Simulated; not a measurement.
# C2CuRb, PBE: a self-consistent calculation at fixed positions

Program: an electronic-structure code (development build), plane waves with its own PAW datasets. The cell is strained, with displaced atoms. It was generated, and needn't be a real material.

## Input

Lengths are in Å, energies in eV and positions fractional. Keys for the starting density, mixing and convergence are left out.

```yaml
crystal:
  lattice:
    - [4.468975, -0.050702, 0.062552]
    - [-0.050702, 4.525157, 0.024227]
    - [0.068957, 0.026707, 4.805855]
  atoms:
    - { symbol: C, position: [0.975344, 0.987165, 0.365415] }
    - { symbol: C, position: [0.992302, 0.993223, 0.61072] }
    - { symbol: Cu, position: [0.992088, 0.997949, 0.985642] }
    - { symbol: Rb, position: [0.529712, 0.529396, 0.500347] }
kpoints:
  mp_grid: { grid: [4, 4, 4], shift: [0.5, 0.5, 0.5] }
magnetization:
  spin_polarized: false
scf:
  occupations: { method: fermi_dirac }
  lower_state_search: "off"
hamiltonian:
  pseudopotentials: { kind: paw }
  xc: pbe
basis:
  ecutwfc: 420
```

## Result

- Free energy: -10392.9694 eV per cell, -2598.2424 eV per atom (its zero depends on the PAW datasets)
- Energy extrapolated to zero smearing: -10392.9694 eV per cell
- Valence electrons: 36
- k-points at the start of the run: 32
- Spin: not polarised

Electrons near each atom are the smooth valence density's integral over a sphere (radii in Å: C 1.06, Cu 1.40, Rb 1.40). The spheres may overlap, only waves up to 11 Å⁻¹ are summed, and the values aren't ionic charges.

| Atom | Electrons |
|---|---|
| C 1 | 4.53 |
| C 2 | 4.55 |
| Cu 3 | 19.09 |
| Rb 4 | 7.47 |

Long-wave Fourier components of the smooth valence density, as its integral over the cell times exp(-iG·r), in electrons:

| h k l | d, Å | Re | Im |
|---|---|---|---|
| 0 0 1 | 4.804 | 5.66 | 1.18 |
| 0 1 0 | 4.524 | 17.2 | 1.74 |
| 1 0 0 | 4.467 | 17.1 | 2.61 |
| 1 0 1 | 3.319 | 16.2 | 0.62 |
| 0 1 1 | 3.312 | 16.1 | 0.20 |
| 0 1 -1 | 3.275 | 15.8 | -1.94 |
| 1 0 -1 | 3.226 | 15.6 | -1.53 |
| 1 -1 0 | 3.215 | 24.6 | 0.75 |
| 1 1 0 | 3.143 | 23.8 | 0.17 |
| 1 -1 1 | 2.688 | 7.22 | 1.43 |
| 1 1 1 | 2.664 | 7.61 | 2.74 |
| 1 -1 -1 | 2.657 | 7.12 | -0.63 |
| 1 1 -1 | 2.597 | 7.33 | 0.57 |
| 0 0 2 | 2.402 | 15.7 | 2.32 |

This state isn't known to be the ground state.
